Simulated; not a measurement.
# K2Si8Sn4, a composed functional: a self-consistent calculation at fixed positions

Program: an electronic-structure code (development build), plane waves with its own PAW datasets. The cell is a known structure type with other elements put in, at an estimated volume, with no exact symmetry. It was generated, and needn't be a real material.

## Input

Lengths are in Å, energies in eV and positions fractional. Keys for the starting density, mixing and convergence are left out.

```yaml
crystal:
  lattice:
    - [-4.27109127, 4.28116124, 3.92884634]
    - [4.24653715, -4.25184827, 3.87057301]
    - [4.24858034, 4.22933734, -3.89713556]
  atoms:
    - { symbol: K, position: [0.454454, 0.017547, 0.519172] }
    - { symbol: K, position: [0.953576, 0.417442, 0.456254] }
    - { symbol: Si, position: [0.201198, 0.179522, 0.299804] }
    - { symbol: Si, position: [0.7947, 0.100602, 0.987383] }
    - { symbol: Si, position: [0.920513, 0.900764, 0.663064] }
    - { symbol: Si, position: [0.052785, 0.772859, 0.014627] }
    - { symbol: Si, position: [0.782009, 0.498103, 0.056227] }
    - { symbol: Si, position: [0.296862, 0.267083, 0.756258] }
    - { symbol: Si, position: [0.48859, 0.752869, 0.002604] }
    - { symbol: Si, position: [0.562607, 0.584611, 0.33177] }
    - { symbol: Sn, position: [0.667268, 0.634268, 0.717043] }
    - { symbol: Sn, position: [0.426123, 0.128139, 0.015344] }
    - { symbol: Sn, position: [0.871158, 0.843577, 0.223501] }
    - { symbol: Sn, position: [0.152972, 0.455635, 0.013994] }
kpoints:
  mp_grid: { grid: [3, 3, 3], shift: [0.0, 0.5, 0.5] }
magnetization:
  spin_polarized: false
scf:
  occupations: { method: fermi_dirac }
  lower_state_search: "off"
hamiltonian:
  pseudopotentials: { kind: paw }
  xc: { exchange: { b88: 0.86, slater: 0.14 }, correlation: lda }
basis:
  ecutwfc: 420
```

## Result

- Free energy: -32543.9222 eV per cell, -2324.5659 eV per atom (its zero depends on the PAW datasets)
- Energy extrapolated to zero smearing: -32543.8122 eV per cell
- Valence electrons: 106
- k-points at the start of the run: 14
- Spin: not polarised

Electrons near each atom are the smooth valence density's integral over a sphere (radii in Å: K 1.40, Si 1.40, Sn 1.40). The spheres may overlap, only waves up to 11 Å⁻¹ are summed, and the values aren't ionic charges.

| Atom | Electrons |
|---|---|
| K 1 | 7.96 |
| K 2 | 7.94 |
| Si 3 | 3.44 |
| Si 4 | 3.30 |
| Si 5 | 3.55 |
| Si 6 | 3.85 |
| Si 7 | 3.96 |
| Si 8 | 3.39 |
| Si 9 | 3.48 |
| Si 10 | 3.46 |
| Sn 11 | 12.71 |
| Sn 12 | 12.47 |
| Sn 13 | 13.13 |
| Sn 14 | 12.51 |

Long-wave Fourier components of the smooth valence density, as its integral over the cell times exp(-iG·r), in electrons:

| h k l | d, Å | Re | Im |
|---|---|---|---|
| 1 -1 0 | 6.028 | 11.1 | -6.87 |
| 0 0 1 | 5.997 | 16.5 | -4.45 |
| 1 0 0 | 5.771 | -0.40 | 5.28 |
| 1 0 -1 | 5.763 | 1.42 | 1.84 |
| 0 1 -1 | 5.729 | -1.60 | 2.98 |
| 0 1 0 | 5.727 | -2.85 | 4.04 |
| 1 -1 1 | 4.255 | 0.89 | 2.89 |
| 1 -1 -1 | 4.247 | -0.03 | -0.39 |
| 1 1 -1 | 3.900 | -18.0 | 17.4 |
| 2 -1 0 | 3.438 | 6.07 | 28.1 |
| 2 -1 -1 | 3.434 | 8.65 | 15.8 |
| 1 0 1 | 3.419 | -1.59 | -21.1 |
| 1 0 -2 | 3.414 | -8.36 | -22.9 |
| 1 -2 1 | 3.413 | 1.61 | -19.4 |

This state isn't known to be the ground state.
